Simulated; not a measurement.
# GeSe4Cu2Hg, PBE: a self-consistent calculation at fixed positions

Program: an electronic-structure code (development build), plane waves with its own PAW datasets. The cell is a known structure type with other elements put in, at an estimated volume. It was generated, and needn't be a real material.

## Input

Lengths are in Å, energies in eV and positions fractional. Keys for the starting density, mixing and convergence are left out.

```yaml
crystal:
  lattice:
    - [0.0, 5.672016, 0.0]
    - [5.672016, 0.0, 0.0]
    - [2.836008, 2.836008, -5.555389]
  atoms:
    - { symbol: Ge, position: [0.5, 0.5, 0.0] }
    - { symbol: Se, position: [0.3973, 0.3973, 0.7236] }
    - { symbol: Se, position: [0.6027, 0.1209, 0.2764] }
    - { symbol: Se, position: [0.8791, 0.8791, 0.7236] }
    - { symbol: Se, position: [0.1209, 0.6027, 0.2764] }
    - { symbol: Cu, position: [0.75, 0.25, 0.5] }
    - { symbol: Cu, position: [0.25, 0.75, 0.5] }
    - { symbol: Hg, position: [0.0, 0.0, 0.0] }
kpoints:
  mp_grid: { grid: [4, 4, 3], shift: [0.5, 0.5, 0.5] }
magnetization:
  spin_polarized: false
scf:
  occupations: { method: gaussian, width: 0.0906 }
  lower_state_search: "off"
hamiltonian:
  pseudopotentials: { kind: paw }
  xc: pbe
basis:
  ecutwfc: 420
```

## Result

- Free energy: -53236.7398 eV per cell, -6654.5925 eV per atom (its zero depends on the PAW datasets)
- Energy extrapolated to zero smearing: -53236.7398 eV per cell
- Valence electrons: 136
- k-points at the start of the run: 16
- Spin: not polarised

Electrons near each atom are the smooth valence density's integral over a sphere (radii in Å: Ge 1.40, Se 1.40, Cu 1.40, Hg 1.40). The spheres may overlap, only waves up to 11 Å⁻¹ are summed, and the values aren't ionic charges.

| Atom | Electrons |
|---|---|
| Ge 1 | 12.87 |
| Se 2 | 15.15 |
| Se 3 | 15.15 |
| Se 4 | 15.15 |
| Se 5 | 15.15 |
| Cu 6 | 18.70 |
| Cu 7 | 18.70 |
| Hg 8 | 18.66 |

Long-wave Fourier components of the smooth valence density, as its integral over the cell times exp(-iG·r), in electrons:

| h k l | d, Å | Re | Im |
|---|---|---|---|
| 0 0 1 | 5.555 | -14.7 | 0.00 |
| 0 1 0 | 5.052 | 2.75 | 0.00 |
| 0 1 1 | 5.052 | 2.75 | 0.00 |
| 1 0 0 | 5.052 | 2.75 | 0.00 |
| 1 0 1 | 5.052 | 2.75 | 0.00 |
| 1 1 1 | 4.011 | -6.23 | 0.00 |
| 1 -1 0 | 4.011 | -6.23 | 0.00 |
| 1 1 0 | 3.252 | 53.4 | 44.9 |
| 1 1 2 | 3.252 | 53.4 | -44.9 |
| 1 -1 1 | 3.252 | 53.4 | 44.9 |
| 1 -1 -1 | 3.252 | 53.4 | -44.9 |
| 0 1 2 | 3.101 | 5.31 | 0.00 |
| 0 1 -1 | 3.101 | 5.31 | 0.00 |
| 1 0 2 | 3.101 | 5.31 | 0.00 |

This state isn't known to be the ground state.
